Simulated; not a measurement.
# C3SiH10, a composed functional: a self-consistent calculation at fixed positions

Program: an electronic-structure code (development build), plane waves with its own PAW datasets. The system is an isolated atom, molecule or cluster in a periodic box.

## Input

Lengths are in Å, energies in eV and positions fractional. Keys for the starting density, mixing and convergence are left out.

```yaml
crystal:
  lattice:
    - [15.034922, 0.0, 0.0]
    - [0.0, 13.743739, 0.0]
    - [0.0, 0.0, 14.354909]
  atoms:
    - { symbol: C, position: [0.585755623, 0.475657001, 0.570620048] }
    - { symbol: C, position: [0.544762522, 0.555527484, 0.511880714] }
    - { symbol: Si, position: [0.42244497, 0.532652358, 0.502788656] }
    - { symbol: C, position: [0.397672986, 0.44651095, 0.404584067] }
    - { symbol: H, position: [0.572379231, 0.405950542, 0.540354151] }
    - { symbol: H, position: [0.655597884, 0.484457743, 0.575391587] }
    - { symbol: H, position: [0.557995596, 0.4796269, 0.639283043] }
    - { symbol: H, position: [0.574688839, 0.551538916, 0.44162898] }
    - { symbol: H, position: [0.556470201, 0.623242346, 0.540207786] }
    - { symbol: H, position: [0.377608494, 0.622754127, 0.485632507] }
    - { symbol: H, position: [0.391189533, 0.49022592, 0.586146406] }
    - { symbol: H, position: [0.381157932, 0.376757654, 0.429058799] }
    - { symbol: H, position: [0.344402116, 0.473018328, 0.362646247] }
    - { symbol: H, position: [0.453668302, 0.441340073, 0.360716957] }
kpoints:
  mp_grid: { grid: [1, 1, 1], shift: [0.0, 0.0, 0.0] }
magnetization:
  spin_polarized: false
scf:
  occupations: { method: fixed }
  lower_state_search: "off"
hamiltonian:
  pseudopotentials: { kind: paw }
  xc: { exchange: r2scan, correlation: pbesol }
basis:
  ecutwfc: 500
```

## Result

- Free energy: -1562.9019 eV per cell, -111.6359 eV per atom (its zero depends on the PAW datasets)
- Valence electrons: 26
- k-points at the start of the run: 1
- Spin: not polarised

Electrons near each atom are the smooth valence density's integral over a sphere (radii in Å: C 1.06, Si 1.40, H 0.66). The spheres may overlap, only waves up to 11 Å⁻¹ are summed, and the values aren't ionic charges.

| Atom | Electrons |
|---|---|
| C 1 | 4.74 |
| C 2 | 4.65 |
| Si 3 | 4.43 |
| C 4 | 4.66 |
| H 5 | 0.92 |
| H 6 | 0.93 |
| H 7 | 0.91 |
| H 8 | 0.87 |
| H 9 | 0.96 |
| H 10 | 0.78 |
| H 11 | 0.79 |
| H 12 | 0.93 |
| H 13 | 0.91 |
| H 14 | 0.92 |

Long-wave Fourier components of the smooth valence density, as its integral over the cell times exp(-iG·r), in electrons:

| h k l | d, Å | Re | Im |
|---|---|---|---|
| 1 0 0 | 15.035 | -21.5 | -1.77 |
| 0 0 1 | 14.355 | -22.7 | -0.31 |
| 0 1 0 | 13.744 | -23.6 | -0.11 |
| 1 0 1 | 10.383 | 15.1 | 1.20 |
| 1 0 -1 | 10.383 | 22.5 | 1.18 |
| 1 1 0 | 10.144 | 18.7 | 1.20 |
| 1 -1 0 | 10.144 | 20.2 | 1.54 |
| 0 1 1 | 9.927 | 19.6 | -0.32 |
| 0 1 -1 | 9.927 | 21.5 | -0.55 |
| 1 1 1 | 8.284 | -12.4 | 0.82 |
| 1 1 -1 | 8.284 | -20.6 | -1.34 |
| 1 -1 1 | 8.284 | -14.9 | -2.30 |
| 1 -1 -1 | 8.284 | -20.2 | -0.63 |
| 2 0 0 | 7.518 | 10.6 | 1.70 |

This state isn't known to be the ground state.
